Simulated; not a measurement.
# Na8Ge8Al8, r2SCAN: a self-consistent calculation at fixed positions

Program: an electronic-structure code (development build), plane waves with its own PAW datasets. The cell is strained, with displaced atoms. It was generated, and needn't be a real material.

## Input

Lengths are in Å, energies in eV and positions fractional. Keys for the starting density, mixing and convergence are left out.

```yaml
crystal:
  lattice:
    - [8.335707, 4.134256, -0.035476]
    - [-0.076462, 8.421436, -0.025947]
    - [-0.020068, -0.02314, 7.455404]
  atoms:
    - { symbol: Na, position: [0.117217, 0.038908, 0.61786] }
    - { symbol: Na, position: [0.103087, 0.587673, 0.601417] }
    - { symbol: Na, position: [0.593292, 0.326625, 0.60106] }
    - { symbol: Na, position: [0.637527, 0.778703, 0.605338] }
    - { symbol: Na, position: [0.378968, 0.189016, 0.378264] }
    - { symbol: Na, position: [0.393138, 0.667505, 0.414554] }
    - { symbol: Na, position: [0.879246, 0.433084, 0.355574] }
    - { symbol: Na, position: [0.886955, 0.94013, 0.378127] }
    - { symbol: Ge, position: [0.112695, 0.085523, 0.245056] }
    - { symbol: Ge, position: [0.134052, 0.576791, 0.205264] }
    - { symbol: Ge, position: [0.634956, 0.306956, 0.24044] }
    - { symbol: Ge, position: [0.642071, 0.800968, 0.213809] }
    - { symbol: Ge, position: [0.374401, 0.195345, 0.807876] }
    - { symbol: Ge, position: [0.37881, 0.722912, 0.803018] }
    - { symbol: Ge, position: [0.87287, 0.439962, 0.816037] }
    - { symbol: Ge, position: [0.858044, 0.923897, 0.758128] }
    - { symbol: Al, position: [0.369822, 0.426214, 0.008346] }
    - { symbol: Al, position: [0.364593, 0.939913, 0.009075] }
    - { symbol: Al, position: [0.874129, 0.18578, 0.017746] }
    - { symbol: Al, position: [0.899786, 0.668505, 0.005786] }
    - { symbol: Al, position: [0.124399, 0.312641, 0.984193] }
    - { symbol: Al, position: [0.145097, 0.778553, 0.984285] }
    - { symbol: Al, position: [0.610382, 0.061144, 0.979303] }
    - { symbol: Al, position: [0.609905, 0.559056, 0.990711] }
kpoints:
  mp_grid: { grid: [2, 3, 3], shift: [0.0, 0.5, 0.0] }
magnetization:
  spin_polarized: false
scf:
  occupations: { method: cold, width: 0.1411 }
  lower_state_search: "off"
hamiltonian:
  pseudopotentials: { kind: paw }
  xc: r2scan
basis:
  ecutwfc: 500
```

## Result

- Free energy: -50658.4030 eV per cell, -2110.7668 eV per atom (its zero depends on the PAW datasets)
- Energy extrapolated to zero smearing: -50658.4030 eV per cell
- Valence electrons: 208
- k-points at the start of the run: 10
- Spin: not polarised

Electrons near each atom are the smooth valence density's integral over a sphere (radii in Å: Na 1.40, Ge 1.40, Al 1.40). The spheres may overlap, only waves up to 11 Å⁻¹ are summed, and the values aren't ionic charges.

| Atom | Electrons |
|---|---|
| Na 1 | 8.26 |
| Na 2 | 8.23 |
| Na 3 | 8.26 |
| Na 4 | 8.27 |
| Na 5 | 8.24 |
| Na 6 | 8.24 |
| Na 7 | 8.25 |
| Na 8 | 8.29 |
| Ge 9 | 12.94 |
| Ge 10 | 13.23 |
| Ge 11 | 12.97 |
| Ge 12 | 12.98 |
| Ge 13 | 13.25 |
| Ge 14 | 13.27 |
| Ge 15 | 13.16 |
| Ge 16 | 12.93 |
| Al 17 | 2.12 |
| Al 18 | 2.08 |
| Al 19 | 1.98 |
| Al 20 | 2.14 |
| Al 21 | 2.11 |
| Al 22 | 2.08 |
| Al 23 | 2.04 |
| Al 24 | 2.06 |

Long-wave Fourier components of the smooth valence density, as the integral over the cell of the density times exp(-iG·r), in electrons:

| h k l | d, Å | Re | Im |
|---|---|---|---|
| 1 0 0 | 8.373 | 0.64 | 2.70 |
| 0 1 0 | 7.578 | -1.99 | 3.49 |
| 1 1 0 | 7.468 | -0.41 | -0.13 |
| 0 0 1 | 7.455 | -9.59 | -3.37 |
| 1 0 -1 | 5.583 | -2.43 | 1.35 |
| 1 0 1 | 5.553 | 1.71 | -5.57 |
| 0 1 -1 | 5.323 | 3.09 | -4.83 |
| 0 1 1 | 5.306 | -11.0 | 1.62 |
| 1 1 -1 | 5.298 | -8.57 | -1.14 |
| 1 1 1 | 5.255 | -7.93 | -5.59 |
| 1 -1 0 | 4.692 | 4.07 | -3.39 |
| 2 1 0 | 4.614 | -0.16 | -2.16 |
| 1 2 0 | 4.210 | 2.24 | -0.23 |
| 2 0 0 | 4.186 | 2.66 | 1.05 |

This state isn't known to be the ground state.
